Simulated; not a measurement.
# LiBa2PtO6, a composed functional: a self-consistent calculation at fixed positions

Program: an electronic-structure code (development build), plane waves with its own PAW datasets. The cell is a known structure type with other elements put in, then strained and with its atoms displaced. It was generated, and needn't be a real material.

## Input

Lengths are in Å, energies in eV and positions fractional. Keys for the starting density, mixing and convergence are left out.

```yaml
crystal:
  lattice:
    - [-0.100569, 4.061305, 3.904865]
    - [4.006712, -0.160349, 3.964645]
    - [4.027206, 4.141579, -0.180843]
  atoms:
    - { symbol: Li, position: [0.495206, 0.495747, 0.490975] }
    - { symbol: Ba, position: [0.242767, 0.267139, 0.262918] }
    - { symbol: Ba, position: [0.739545, 0.753288, 0.761831] }
    - { symbol: Pt, position: [0.9892, 0.017452, 0.017851] }
    - { symbol: O, position: [0.777553, 0.233861, 0.224832] }
    - { symbol: O, position: [0.246335, 0.764984, 0.224977] }
    - { symbol: O, position: [0.254797, 0.764402, 0.757591] }
    - { symbol: O, position: [0.764936, 0.214298, 0.777021] }
    - { symbol: O, position: [0.244517, 0.226922, 0.77693] }
    - { symbol: O, position: [0.757068, 0.773554, 0.252762] }
kpoints:
  mp_grid: { grid: [4, 4, 4], shift: [0.5, 0.5, 0.0] }
magnetization:
  spin_polarized: false
scf:
  occupations: { method: fermi_dirac, width: 0.0129 }
  lower_state_search: "off"
hamiltonian:
  pseudopotentials: { kind: paw }
  xc: { exchange: rpw86, correlation: lyp }
basis:
  ecutwfc: 420
```

## Result

- Free energy: -28238.5231 eV per cell, -2823.8523 eV per atom (its zero depends on the PAW datasets)
- Energy extrapolated to zero smearing: -28238.5199 eV per cell
- Valence electrons: 77
- k-points at the start of the run: 32
- Spin: not polarised

Electrons near each atom are the smooth valence density's integral over a sphere (radii in Å: Li 1.40, Ba 1.40, Pt 1.40, O 0.95). The spheres may overlap, only waves up to 11 Å⁻¹ are summed, and the values aren't ionic charges.

| Atom | Electrons |
|---|---|
| Li 1 | 2.99 |
| Ba 2 | 7.37 |
| Ba 3 | 7.38 |
| Pt 4 | 18.23 |
| O 5 | 5.85 |
| O 6 | 5.66 |
| O 7 | 5.59 |
| O 8 | 5.64 |
| O 9 | 5.69 |
| O 10 | 5.66 |

Long-wave Fourier components of the smooth valence density, as its integral over the cell times exp(-iG·r), in electrons:

| h k l | d, Å | Re | Im |
|---|---|---|---|
| 0 0 1 | 4.830 | 15.4 | -1.64 |
| 0 1 0 | 4.794 | 15.5 | -1.32 |
| 1 0 0 | 4.706 | 13.3 | 0.68 |
| 1 1 1 | 4.552 | 15.2 | -2.48 |
| 1 0 1 | 4.176 | 15.1 | -1.23 |
| 0 1 1 | 4.065 | 14.9 | -2.18 |
| 1 1 0 | 4.019 | 15.0 | -0.95 |
| 0 1 -1 | 2.985 | 10.8 | -1.80 |
| 1 -1 0 | 2.943 | 9.97 | 4.41 |
| 1 0 -1 | 2.903 | 9.63 | 2.97 |
| 1 1 2 | 2.883 | 9.24 | -5.34 |
| 1 2 1 | 2.815 | 9.07 | -1.32 |
| 2 1 1 | 2.814 | 9.10 | -1.00 |
| 1 -1 1 | 2.553 | 6.35 | 0.67 |

This state isn't known to be the ground state.
